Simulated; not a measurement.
# Al2K2S4Ag2In4, a composed functional: a self-consistent calculation at fixed positions

Program: an electronic-structure code (development build), plane waves with its own PAW datasets. The cell is a stack of two films. It was generated, and needn't be a real material.

## Input

Lengths are in Å, energies in eV and positions fractional. Keys for the starting density, mixing and convergence are left out.

```yaml
crystal:
  lattice:
    - [6.12927, 0.028234, -0.011133]
    - [-0.67107, 6.056927, -0.035308]
    - [-0.017003, -0.056685, 9.394831]
  atoms:
    - { symbol: Al, position: [0.913081, 0.280325, 0.268948] }
    - { symbol: Al, position: [0.389097, 0.307519, 0.276108] }
    - { symbol: K, position: [0.739774, 0.765268, 0.490625] }
    - { symbol: K, position: [0.49628, 0.840769, 0.099142] }
    - { symbol: S, position: [0.636487, 0.253107, 0.459614] }
    - { symbol: S, position: [0.042011, 0.041802, 0.23932] }
    - { symbol: S, position: [0.650549, 0.403994, 0.111471] }
    - { symbol: S, position: [0.267075, 0.608566, 0.328586] }
    - { symbol: Ag, position: [0.102184, 0.736152, 0.643862] }
    - { symbol: Ag, position: [0.068489, 0.20013, 0.661112] }
    - { symbol: In, position: [0.2303, 0.467166, 0.94148] }
    - { symbol: In, position: [0.957385, 0.999421, 0.899961] }
    - { symbol: In, position: [0.456987, 0.993496, 0.770446] }
    - { symbol: In, position: [0.753004, 0.501695, 0.813442] }
kpoints:
  mp_grid: { grid: [3, 3, 2], shift: [0.5, 0.0, 0.5] }
magnetization:
  spin_polarized: false
scf:
  occupations: { method: fermi_dirac, width: 0.062 }
  lower_state_search: "off"
hamiltonian:
  pseudopotentials: { kind: paw }
  xc: { exchange: { b88: 0.38, rpbe: 0.62 }, correlation: pbe }
basis:
  ecutwfc: 420
```

## Result

- Free energy: -45435.1863 eV per cell, -3245.3705 eV per atom (its zero depends on the PAW datasets)
- Energy extrapolated to zero smearing: -45435.1619 eV per cell
- Valence electrons: 138
- k-points at the start of the run: 9
- Spin: not polarised

Electrons near each atom are the smooth valence density's integral over a sphere (radii in Å: Al 1.40, K 1.40, S 1.32, Ag 1.40, In 1.40). The spheres may overlap, only waves up to 11 Å⁻¹ are summed, and the values aren't ionic charges.

| Atom | Electrons |
|---|---|
| Al 1 | 3.00 |
| Al 2 | 2.49 |
| K 3 | 7.92 |
| K 4 | 7.94 |
| S 5 | 5.34 |
| S 6 | 5.68 |
| S 7 | 5.43 |
| S 8 | 5.40 |
| Ag 9 | 18.03 |
| Ag 10 | 18.02 |
| In 11 | 11.36 |
| In 12 | 11.43 |
| In 13 | 11.38 |
| In 14 | 11.35 |

Long-wave Fourier components of the smooth valence density, as its integral over the cell times exp(-iG·r), in electrons:

| h k l | d, Å | Re | Im |
|---|---|---|---|
| 0 0 1 | 9.394 | 0.92 | 38.7 |
| 1 0 0 | 6.095 | 21.0 | -8.69 |
| 0 1 0 | 6.060 | 4.42 | 3.22 |
| 1 0 -1 | 5.125 | -18.4 | -21.5 |
| 0 1 -1 | 5.120 | -3.75 | -10.7 |
| 1 0 1 | 5.102 | -4.73 | 22.3 |
| 0 1 1 | 5.064 | -3.88 | 1.86 |
| 0 0 2 | 4.697 | -13.0 | -7.36 |
| 1 -1 0 | 4.544 | 2.90 | 3.66 |
| 1 -1 1 | 4.099 | 11.3 | 6.51 |
| 1 1 0 | 4.087 | 6.67 | -6.07 |
| 1 -1 -1 | 4.082 | -5.95 | 11.7 |
| 1 1 -1 | 3.763 | -4.75 | 3.57 |
| 0 1 -2 | 3.734 | -13.0 | 13.6 |

This state isn't known to be the ground state.
